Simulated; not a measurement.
# Th2S2O2, r2SCANh: a self-consistent calculation at fixed positions

Program: an electronic-structure code (development build), plane waves with its own PAW datasets. The cell is strained, with displaced atoms. It was generated, and needn't be a real material.

## Input

Lengths are in Å, energies in eV and positions fractional. Keys for the starting density, mixing and convergence are left out.

```yaml
crystal:
  lattice:
    - [3.994895, 0.100688, -0.03589]
    - [0.100688, 4.000693, 0.066872]
    - [-0.061179, 0.11399, 7.145032]
  atoms:
    - { symbol: Th, position: [0.254702, 0.27073, 0.198224] }
    - { symbol: Th, position: [0.782307, 0.769128, 0.798822] }
    - { symbol: S, position: [0.259533, 0.245737, 0.610138] }
    - { symbol: S, position: [0.773635, 0.717368, 0.349729] }
    - { symbol: O, position: [0.732794, 0.217669, 0.03225] }
    - { symbol: O, position: [0.242154, 0.746244, 0.014916] }
kpoints:
  mp_grid: { grid: [3, 3, 2], shift: [0, 0, 0] }
magnetization:
  spin_polarized: false
scf:
  occupations: { method: gaussian, width: 0.0641 }
hamiltonian:
  pseudopotentials: { kind: paw }
  xc: r2scanh
basis:
  ecutwfc: 500
```

## Result

The hybrid ran on the mesh above. Its free energy and density were then corrected to a 5×5×3 mesh, by adding the change that an r2SCAN run showed between the two meshes.

- Free energy: -29448.4324 eV per cell, -4908.0721 eV per atom (its zero depends on the PAW datasets)
- Valence electrons: 48
- k-points at the start of the run: 10
- Spin: not polarised

Electrons near each atom are the smooth valence density's integral over a sphere (radii in Å: Th 1.40, S 1.32, O 0.95). The spheres may overlap, only waves up to 11 Å⁻¹ are summed, and the values aren't ionic charges.

| Atom | Electrons |
|---|---|
| Th 1 | 8.53 |
| Th 2 | 8.31 |
| S 3 | 5.37 |
| S 4 | 5.44 |
| O 5 | 5.76 |
| O 6 | 5.77 |

Long-wave Fourier components of the smooth valence density, as its integral over the cell times exp(-iG·r), in electrons:

| h k l | d, Å | Re | Im |
|---|---|---|---|
| 0 0 1 | 7.141 | 10.1 | -2.68 |
| 0 1 0 | 3.995 | 0.17 | 0.00 |
| 1 0 0 | 3.991 | 1.06 | -0.21 |
| 0 0 2 | 3.571 | 0.79 | -3.20 |
| 0 1 1 | 3.537 | -3.91 | 2.38 |
| 1 0 -1 | 3.512 | 3.74 | -0.26 |
| 1 0 1 | 3.456 | -3.95 | 0.96 |
| 0 1 -1 | 3.438 | 6.00 | -0.93 |
| 1 1 0 | 2.898 | -3.23 | 3.33 |
| 1 -1 0 | 2.754 | 2.11 | -0.67 |
| 0 1 2 | 2.708 | -7.77 | -1.10 |
| 1 1 1 | 2.695 | 8.97 | 1.40 |
| 1 0 -2 | 2.686 | 6.00 | -2.26 |
| 1 1 -1 | 2.675 | 9.52 | 2.77 |

This state isn't known to be the ground state.
